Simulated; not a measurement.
# Rh2Nb2, r2SCAN: a self-consistent calculation at fixed positions

Program: an electronic-structure code (development build), plane waves with its own PAW datasets. The cell is disordered. It was generated, and needn't be a real material.

## Input

Lengths are in Å, energies in eV and positions fractional. Keys for the starting density, mixing and convergence are left out.

```yaml
crystal:
  lattice:
    - [4.884351, -0.92224, 0.269016]
    - [0.03077, 3.613429, -0.580648]
    - [-0.197022, 0.196149, 3.862586]
  atoms:
    - { symbol: Rh, position: [0.910952, 0.215251, 0.987609] }
    - { symbol: Rh, position: [0.26805, 0.175379, 0.443509] }
    - { symbol: Nb, position: [0.732037, 0.719069, 0.410925] }
    - { symbol: Nb, position: [0.345856, 0.737648, 0.909111] }
kpoints:
  mp_grid: { grid: [4, 5, 5], shift: [0.0, 0.5, 0.5] }
magnetization:
  spin_polarized: false
scf:
  occupations: { method: fermi_dirac, width: 0.0399 }
  lower_state_search: "off"
hamiltonian:
  pseudopotentials: { kind: paw }
  xc: r2scan
basis:
  ecutwfc: 500
```

## Result

- Free energy: -21957.6091 eV per cell, -5489.4023 eV per atom (its zero depends on the PAW datasets)
- Energy extrapolated to zero smearing: -21957.5959 eV per cell
- Valence electrons: 60
- k-points at the start of the run: 51
- Spin: not polarised

Electrons near each atom are the smooth valence density's integral over a sphere (radii in Å: Rh 1.40, Nb 1.40). The spheres may overlap, only waves up to 11 Å⁻¹ are summed, and the values aren't ionic charges.

| Atom | Electrons |
|---|---|
| Rh 1 | 16.47 |
| Rh 2 | 16.56 |
| Nb 3 | 11.35 |
| Nb 4 | 11.48 |

Long-wave Fourier components of the smooth valence density, as its integral over the cell times exp(-iG·r), in electrons:

| h k l | d, Å | Re | Im |
|---|---|---|---|
| 1 0 0 | 4.892 | 3.61 | -4.84 |
| 0 0 1 | 3.848 | 0.74 | -3.36 |
| 0 1 0 | 3.575 | 6.01 | -6.88 |
| 1 -1 0 | 3.180 | 7.19 | 8.41 |
| 1 0 -1 | 3.063 | 5.27 | 5.96 |
| 1 0 1 | 2.987 | 10.1 | 4.82 |
| 0 1 -1 | 2.779 | 0.96 | -0.29 |
| 1 1 0 | 2.662 | -2.78 | -14.9 |
| 1 -1 1 | 2.557 | -23.0 | 8.54 |
| 0 1 1 | 2.485 | -3.55 | -2.06 |
| 2 0 0 | 2.446 | -11.5 | 13.5 |
| 1 -1 -1 | 2.358 | -12.6 | 22.3 |
| 1 1 -1 | 2.296 | 20.0 | -11.5 |
| 2 -1 0 | 2.219 | -6.92 | 4.61 |

This state isn't known to be the ground state.
